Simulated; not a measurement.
# SrF2, a composed functional: a self-consistent calculation at fixed positions

Program: an electronic-structure code (development build), plane waves with its own PAW datasets. The cell is strained, with displaced atoms. It was generated, and needn't be a real material.

## Input

Lengths are in Å, energies in eV and positions fractional. Keys for the starting density, mixing and convergence are left out.

```yaml
crystal:
  lattice:
    - [-0.061568, 2.89984, 2.979074]
    - [3.017824, -0.022915, 2.940421]
    - [2.979222, 2.822585, 0.015687]
  atoms:
    - { symbol: Sr, position: [0.965499, 0.017291, 0.079529] }
    - { symbol: F, position: [0.114287, 0.28256, 0.236526] }
    - { symbol: F, position: [0.714187, 0.685166, 0.759378] }
kpoints:
  mp_grid: { grid: [3, 3, 3], shift: [0, 0, 0] }
magnetization:
  spin_polarized: false
scf:
  occupations: { method: fermi_dirac }
hamiltonian:
  pseudopotentials: { kind: paw }
  xc:
    exchange: hjs_pbesol
    correlation: pbesol
    exx: { coeff: 0.315, omega: 0.237 }
basis:
  ecutwfc: 420
```

## Result

The hybrid ran on the mesh above. Its free energy and density were then corrected to a 5×5×5 mesh, by adding the change that a PBEsol run showed between the two meshes.

- Free energy: -5125.4156 eV per cell, -1708.4719 eV per atom (its zero depends on the PAW datasets)
- Valence electrons: 24
- k-points at the start of the run: 14
- Spin: not polarised

Electrons near each atom are the smooth valence density's integral over a sphere (radii in Å: Sr 1.40, F 0.96). The spheres may overlap, only waves up to 11 Å⁻¹ are summed, and the values aren't ionic charges.

| Atom | Electrons |
|---|---|
| Sr 1 | 8.33 |
| F 2 | 6.82 |
| F 3 | 6.77 |

Long-wave Fourier components of the smooth valence density, as the integral over the cell of the density times exp(-iG·r), in electrons:

| h k l | d, Å | Re | Im |
|---|---|---|---|
| 1 0 0 | 3.474 | 8.57 | 3.11 |
| 0 1 0 | 3.413 | 1.80 | -0.90 |
| 1 1 1 | 3.380 | 4.22 | -2.55 |
| 0 0 1 | 3.353 | 5.53 | -2.50 |
| 0 1 1 | 3.028 | -6.98 | -3.96 |
| 1 1 0 | 2.951 | -4.32 | -6.13 |
| 1 0 1 | 2.871 | -4.33 | -6.57 |
| 1 0 -1 | 2.121 | 9.23 | 5.93 |
| 1 -1 0 | 2.119 | 8.88 | 3.80 |
| 1 2 1 | 2.106 | 8.37 | 4.47 |
| 2 1 1 | 2.077 | 5.38 | 6.77 |
| 1 1 2 | 2.049 | 7.99 | 3.15 |
| 0 1 -1 | 2.039 | 9.87 | 1.62 |
| 1 -1 -1 | 1.837 | -2.16 | -0.20 |

This state isn't known to be the ground state.
